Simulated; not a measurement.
# AsCd, r2SCAN: a self-consistent calculation at fixed positions

Program: an electronic-structure code (development build), plane waves with its own PAW datasets. The cell is a known structure type with other elements put in, at an estimated volume, with no exact symmetry. It was generated, and needn't be a real material.

## Input

Lengths are in Å, energies in eV and positions fractional. Keys for the starting density, mixing and convergence are left out.

```yaml
crystal:
  lattice:
    - [-0.05388984, 2.66342757, 2.86636438]
    - [2.72824665, -0.02433741, 2.83681195]
    - [2.74981065, 2.65543814, -0.0459004]
  atoms:
    - { symbol: As, position: [0.564065, 0.457476, 0.471924] }
    - { symbol: Cd, position: [0.047414, 0.976812, 0.992805] }
kpoints:
  mp_grid: { grid: [6, 6, 6], shift: [0.0, 0.5, 0.5] }
magnetization:
  spin_polarized: false
scf:
  occupations: { method: cold, width: 0.0121 }
  lower_state_search: "off"
hamiltonian:
  pseudopotentials: { kind: paw }
  xc: r2scan
basis:
  ecutwfc: 500
```

## Result

- Free energy: -13132.5332 eV per cell, -6566.2666 eV per atom (its zero depends on the PAW datasets)
- Energy extrapolated to zero smearing: -13132.5332 eV per cell
- Valence electrons: 35
- k-points at the start of the run: 108
- Spin: not polarised

Electrons near each atom are the smooth valence density's integral over a sphere (radii in Å: As 1.40, Cd 1.40). The spheres may overlap, only waves up to 11 Å⁻¹ are summed, and the values aren't ionic charges.

| Atom | Electrons |
|---|---|
| As 1 | 14.04 |
| Cd 2 | 18.78 |

Long-wave Fourier components of the smooth valence density, as its integral over the cell times exp(-iG·r), in electrons:

| h k l | d, Å | Re | Im |
|---|---|---|---|
| 1 0 0 | 3.229 | 3.76 | 0.00 |
| 0 0 1 | 3.215 | 3.68 | -1.22 |
| 0 1 0 | 3.187 | 3.74 | -0.74 |
| 1 1 1 | 3.148 | 3.42 | -1.91 |
| 1 1 0 | 2.874 | 22.6 | -3.29 |
| 0 1 1 | 2.765 | 21.0 | 6.46 |
| 1 0 1 | 2.671 | 20.9 | -5.16 |
| 1 0 -1 | 2.020 | 14.8 | -7.08 |
| 1 2 1 | 1.966 | 15.7 | 2.47 |
| 0 1 -1 | 1.963 | 15.9 | 1.54 |
| 2 1 1 | 1.951 | 14.7 | -5.99 |
| 1 -1 0 | 1.933 | 13.4 | -8.06 |
| 1 1 2 | 1.910 | 15.3 | 0.92 |
| 1 1 -1 | 1.728 | 1.64 | 0.39 |

This state isn't known to be the ground state.
